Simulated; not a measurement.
# NEr3In, a composed functional: a self-consistent calculation at fixed positions

Program: an electronic-structure code (development build), plane waves with its own PAW datasets. The cell matches entry 1533901 of the Crystallography Open Database, at 1.000 times its volume per atom.

## Input

Lengths are in Å, energies in eV and positions fractional. Keys for the starting density, mixing and convergence are left out.

```yaml
crystal:
  lattice:
    - [4.736767, 0.0, 0.0]
    - [0.0, 4.736767, 0.0]
    - [0.0, 0.0, 4.736767]
  atoms:
    - { symbol: "N", position: [0.5, 0.5, 0.5] }
    - { symbol: Er, position: [0.5, 0.5, 0.0] }
    - { symbol: Er, position: [0.0, 0.5, 0.5] }
    - { symbol: Er, position: [0.5, 0.0, 0.5] }
    - { symbol: In, position: [0.0, 0.0, 0.0] }
kpoints:
  mp_grid: { grid: [2, 2, 2], shift: [0, 0, 0] }
magnetization:
  spin_polarized: false
scf:
  occupations: { method: fermi_dirac }
hamiltonian:
  pseudopotentials: { kind: paw }
  xc: { exchange: pbe, correlation: pbe, exx: { coeff: 0.281 } }
basis:
  ecutwfc: 420
```

## Result

The hybrid ran on the mesh above. Its free energy and density were then corrected to a 4×4×4 mesh, by adding the change that a PBE run showed between the two meshes.

- Free energy: -42233.5831 eV per cell, -8446.7166 eV per atom (its zero depends on the PAW datasets)
- Valence electrons: 84
- Spin: not polarised

Electrons near each atom are the smooth valence density's integral over a sphere (radii in Å: N 1.02, Er 1.40, In 1.40). The spheres may overlap, only waves up to 11 Å⁻¹ are summed, and the values aren't ionic charges.

| Atom | Electrons |
|---|---|
| N 1 | 4.94 |
| Er 2 | 20.18 |
| Er 3 | 20.19 |
| Er 4 | 20.18 |
| In 5 | 11.62 |

Long-wave Fourier components of the smooth valence density, as its integral over the cell times exp(-iG·r), in electrons:

| h k l | d, Å | Re | Im |
|---|---|---|---|
| 0 0 1 | 4.737 | -12.4 | 0.00 |
| 0 1 0 | 4.737 | -12.4 | 0.00 |
| 1 0 0 | 4.737 | -12.4 | 0.00 |
| 0 1 1 | 3.349 | -3.34 | 0.00 |
| 0 1 -1 | 3.349 | -3.34 | 0.00 |
| 1 0 1 | 3.349 | -3.43 | 0.00 |
| 1 0 -1 | 3.349 | -3.30 | 0.00 |
| 1 1 0 | 3.349 | -3.43 | 0.00 |
| 1 -1 0 | 3.349 | -3.30 | 0.00 |
| 1 1 1 | 2.735 | 44.8 | 0.00 |
| 1 1 -1 | 2.735 | 44.9 | 0.00 |
| 1 -1 1 | 2.735 | 44.9 | 0.00 |
| 1 -1 -1 | 2.735 | 44.9 | 0.00 |
| 0 0 2 | 2.368 | 45.4 | 0.00 |

A later search on this cell and these settings reached a lower state, so the state above isn't the ground state.
